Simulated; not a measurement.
# Ge2Co2Cr2Be, r2SCAN: a self-consistent calculation at fixed positions

Program: an electronic-structure code (development build), plane waves with its own PAW datasets. The cell is a crystal's, with a point defect. It was generated, and needn't be a real material.

## Input

Lengths are in Å, energies in eV and positions fractional. Keys for the starting density, mixing and convergence are left out.

```yaml
crystal:
  lattice:
    - [4.212875, 0.000227, -0.007594]
    - [-2.106241, 3.659334, 0.003522]
    - [-0.009548, -0.000399, 5.309835]
  atoms:
    - { symbol: Ge, position: [0.336698, 0.663423, 0.74744] }
    - { symbol: Ge, position: [0.667966, 0.327968, 0.247976] }
    - { symbol: Co, position: [0.335082, 0.665748, 0.250482] }
    - { symbol: Co, position: [0.661717, 0.329283, 0.745626] }
    - { symbol: Cr, position: [0.005695, 0.000471, 0.004697] }
    - { symbol: Cr, position: [0.997615, 0.999222, 0.50332] }
    - { symbol: Be, position: [0.421074, 0.006301, 0.469941] }
kpoints:
  mp_grid: { grid: [5, 5, 4], shift: [0.0, 0.5, 0.0] }
magnetization:
  spin_polarized: false
scf:
  occupations: { method: fermi_dirac }
  lower_state_search: "off"
hamiltonian:
  pseudopotentials: { kind: paw }
  xc: r2scan
basis:
  ecutwfc: 500
```

## Result

- Free energy: -25720.8133 eV per cell, -3674.4019 eV per atom (its zero depends on the PAW datasets)
- Energy extrapolated to zero smearing: -25720.6717 eV per cell
- Valence electrons: 92
- k-points at the start of the run: 51
- Spin: not polarised

Electrons near each atom are the smooth valence density's integral over a sphere (radii in Å: Ge 1.40, Co 1.39, Cr 1.40, Be 1.31). The spheres may overlap, only waves up to 11 Å⁻¹ are summed, and the values aren't ionic charges.

| Atom | Electrons |
|---|---|
| Ge 1 | 13.44 |
| Ge 2 | 13.63 |
| Co 3 | 17.25 |
| Co 4 | 17.13 |
| Cr 5 | 13.25 |
| Cr 6 | 13.69 |
| Be 7 | 5.61 |

Long-wave Fourier components of the smooth valence density, as its integral over the cell times exp(-iG·r), in electrons:

| h k l | d, Å | Re | Im |
|---|---|---|---|
| 0 0 1 | 5.310 | -2.01 | -0.39 |
| 0 1 0 | 3.659 | -1.98 | -0.52 |
| 1 0 0 | 3.651 | -5.00 | -0.72 |
| 1 -1 0 | 3.651 | -4.08 | -0.27 |
| 0 1 -1 | 3.013 | -5.88 | 0.34 |
| 1 0 -1 | 3.013 | 5.93 | 0.30 |
| 0 1 1 | 3.013 | 4.68 | -0.34 |
| 1 -1 -1 | 3.013 | -4.41 | -0.62 |
| 1 -1 1 | 3.004 | 6.05 | 0.69 |
| 1 0 1 | 3.004 | -4.18 | -0.52 |
| 0 0 2 | 2.655 | -24.0 | -1.72 |
| 1 0 -2 | 2.151 | 31.7 | 0.08 |
| 1 -1 -2 | 2.150 | 32.1 | -0.35 |
| 0 1 -2 | 2.149 | 32.4 | 0.49 |

This state isn't known to be the ground state.
